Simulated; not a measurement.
# Cl8PdGa2, a composed functional: a self-consistent calculation at fixed positions

Program: an electronic-structure code (development build), plane waves with its own PAW datasets. The cell is a known structure type with other elements put in, then strained and with its atoms displaced. It was generated, and needn't be a real material.

## Input

Lengths are in Å, energies in eV and positions fractional. Keys for the starting density, mixing and convergence are left out.

```yaml
crystal:
  lattice:
    - [6.109422, 3.690843, 0.006616]
    - [6.241505, -3.898062, 0.015183]
    - [0.535783, -0.001567, -6.921528]
  atoms:
    - { symbol: Cl, position: [0.315193, 0.883158, 0.903015] }
    - { symbol: Cl, position: [0.119179, 0.657262, 0.143092] }
    - { symbol: Cl, position: [0.650466, 0.103745, 0.191568] }
    - { symbol: Cl, position: [0.919461, 0.321337, 0.836428] }
    - { symbol: Cl, position: [0.42123, 0.37105, 0.733225] }
    - { symbol: Cl, position: [0.597502, 0.549378, 0.296133] }
    - { symbol: Pd, position: [0.986269, 0.015481, 0.009447] }
    - { symbol: Cl, position: [0.13947, 0.172146, 0.33875] }
    - { symbol: Cl, position: [0.84989, 0.796694, 0.643596] }
    - { symbol: Ga, position: [0.218708, 0.181842, 0.688139] }
    - { symbol: Ga, position: [0.794897, 0.77489, 0.324887] }
kpoints:
  mp_grid: { grid: [3, 3, 3], shift: [0.0, 0.0, 0.5] }
magnetization:
  spin_polarized: false
scf:
  occupations: { method: fermi_dirac, width: 0.0244 }
  lower_state_search: "off"
hamiltonian:
  pseudopotentials: { kind: paw }
  xc: { exchange: { pbe: 0.46, rpw86: 0.54 }, correlation: lyp }
basis:
  ecutwfc: 420
```

## Result

- Free energy: -23315.1188 eV per cell, -2119.5563 eV per atom (its zero depends on the PAW datasets)
- Energy extrapolated to zero smearing: -23315.1188 eV per cell
- Valence electrons: 100
- k-points at the start of the run: 14
- Spin: not polarised

Electrons near each atom are the smooth valence density's integral over a sphere (radii in Å: Cl 1.28, Pd 1.40, Ga 1.40). The spheres may overlap, only waves up to 11 Å⁻¹ are summed, and the values aren't ionic charges.

| Atom | Electrons |
|---|---|
| Cl 1 | 6.25 |
| Cl 2 | 6.12 |
| Cl 3 | 6.16 |
| Cl 4 | 6.27 |
| Cl 5 | 6.08 |
| Cl 6 | 6.04 |
| Pd 7 | 17.25 |
| Cl 8 | 6.08 |
| Cl 9 | 6.13 |
| Ga 10 | 11.92 |
| Ga 11 | 11.82 |

Long-wave Fourier components of the smooth valence density, as its integral over the cell times exp(-iG·r), in electrons:

| h k l | d, Å | Re | Im |
|---|---|---|---|
| 0 0 1 | 6.923 | 11.0 | -2.55 |
| 0 1 0 | 6.559 | 20.6 | -2.81 |
| 1 0 0 | 6.361 | 22.3 | 0.18 |
| 1 1 0 | 6.155 | -1.00 | -1.52 |
| 0 1 1 | 4.855 | 32.1 | -0.58 |
| 1 1 1 | 4.782 | 35.7 | -3.24 |
| 1 0 1 | 4.782 | 31.9 | -3.83 |
| 0 1 -1 | 4.673 | -4.76 | -1.95 |
| 1 0 -1 | 4.592 | -6.83 | -3.89 |
| 1 1 -1 | 4.437 | 16.6 | 1.46 |
| 1 -1 0 | 3.793 | 33.7 | -3.41 |
| 1 2 0 | 3.662 | -9.98 | -5.01 |
| 2 1 0 | 3.559 | -10.1 | -4.00 |
| 0 0 2 | 3.461 | -14.6 | 1.38 |

This state isn't known to be the ground state.
